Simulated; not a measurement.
# Te10Ga10Cl4, r2SCAN: a self-consistent calculation at fixed positions

Program: an electronic-structure code (development build), plane waves with its own PAW datasets. The cell is a stack of two films. It was generated, and needn't be a real material.

## Input

Lengths are in Å, energies in eV and positions fractional. Keys for the starting density, mixing and convergence are left out.

```yaml
crystal:
  lattice:
    - [4.083457, -0.017287, -0.021564]
    - [-1.075933, 13.151541, 0.03366]
    - [-0.074729, 0.030412, 14.408279]
  atoms:
    - { symbol: Te, position: [0.413145, 0.975204, 0.116765] }
    - { symbol: Te, position: [0.648507, 0.439196, 0.361558] }
    - { symbol: Te, position: [0.14062, 0.368717, 0.135634] }
    - { symbol: Te, position: [0.941757, 0.069601, 0.365729] }
    - { symbol: Ga, position: [0.84245, 0.843058, 0.319922] }
    - { symbol: Ga, position: [0.20544, 0.58502, 0.155529] }
    - { symbol: Ga, position: [0.51411, 0.102075, 0.260773] }
    - { symbol: Ga, position: [0.576359, 0.293287, 0.213223] }
    - { symbol: Te, position: [0.30366, 0.754226, 0.410781] }
    - { symbol: Te, position: [0.770044, 0.677251, 0.063875] }
    - { symbol: Ga, position: [0.803837, 0.837726, 0.169734] }
    - { symbol: Ga, position: [0.244099, 0.582717, 0.310878] }
    - { symbol: Ga, position: [0.034449, 0.097447, 0.572697] }
    - { symbol: Ga, position: [0.034532, 0.463334, 0.551764] }
    - { symbol: Ga, position: [0.552521, 0.969482, 0.798691] }
    - { symbol: Ga, position: [0.534197, 0.585598, 0.779681] }
    - { symbol: Cl, position: [0.060658, 0.207001, 0.686137] }
    - { symbol: Cl, position: [0.031805, 0.360835, 0.894111] }
    - { symbol: Cl, position: [0.54452, 0.85737, 0.921848] }
    - { symbol: Cl, position: [0.514675, 0.720836, 0.671229] }
    - { symbol: Te, position: [0.037616, 0.941012, 0.6736] }
    - { symbol: Te, position: [0.061427, 0.627757, 0.904614] }
    - { symbol: Te, position: [0.567818, 0.113605, 0.893006] }
    - { symbol: Te, position: [0.540386, 0.429086, 0.673279] }
kpoints:
  mp_grid: { grid: [5, 2, 2], shift: [0.0, 0.0, 0.5] }
magnetization:
  spin_polarized: false
scf:
  occupations: { method: fermi_dirac }
  lower_state_search: "off"
hamiltonian:
  pseudopotentials: { kind: paw }
  xc: r2scan
basis:
  ecutwfc: 500
```

## Result

- Free energy: -112188.5200 eV per cell, -4674.5217 eV per atom (its zero depends on the PAW datasets)
- Energy extrapolated to zero smearing: -112188.3569 eV per cell
- Valence electrons: 318
- k-points at the start of the run: 10
- Spin: not polarised

Electrons near each atom are the smooth valence density's integral over a sphere (radii in Å: Te 1.40, Ga 1.40, Cl 1.28). The spheres may overlap, only waves up to 11 Å⁻¹ are summed, and the values aren't ionic charges.

| Atom | Electrons |
|---|---|
| Te 1 | 14.08 |
| Te 2 | 14.07 |
| Te 3 | 14.20 |
| Te 4 | 14.19 |
| Ga 5 | 12.09 |
| Ga 6 | 12.07 |
| Ga 7 | 12.14 |
| Ga 8 | 12.10 |
| Te 9 | 14.14 |
| Te 10 | 14.21 |
| Ga 11 | 12.17 |
| Ga 12 | 12.01 |
| Ga 13 | 11.99 |
| Ga 14 | 11.69 |
| Ga 15 | 12.14 |
| Ga 16 | 11.86 |
| Cl 17 | 6.21 |
| Cl 18 | 6.06 |
| Cl 19 | 6.21 |
| Cl 20 | 6.18 |
| Te 21 | 14.15 |
| Te 22 | 14.11 |
| Te 23 | 14.04 |
| Te 24 | 14.09 |

Long-wave Fourier components of the smooth valence density, as its integral over the cell times exp(-iG·r), in electrons:

| h k l | d, Å | Re | Im |
|---|---|---|---|
| 0 0 1 | 14.408 | 6.68 | -29.9 |
| 0 1 0 | 13.147 | -2.10 | 21.2 |
| 0 1 1 | 9.732 | 4.31 | 18.2 |
| 0 1 -1 | 9.691 | -6.37 | 10.0 |
| 0 0 2 | 7.204 | -53.0 | -4.78 |
| 0 2 0 | 6.573 | 42.0 | -9.83 |
| 0 1 2 | 6.329 | -19.8 | 14.8 |
| 0 1 -2 | 6.306 | 4.63 | 0.47 |
| 0 2 1 | 5.990 | -5.13 | 8.87 |
| 0 2 -1 | 5.971 | -25.6 | -32.3 |
| 0 2 2 | 4.866 | 18.7 | -15.2 |
| 0 2 -2 | 4.846 | -48.2 | -8.00 |
| 0 0 3 | 4.803 | 6.12 | 2.42 |
| 0 1 3 | 4.517 | 37.2 | 14.9 |

This state isn't known to be the ground state.
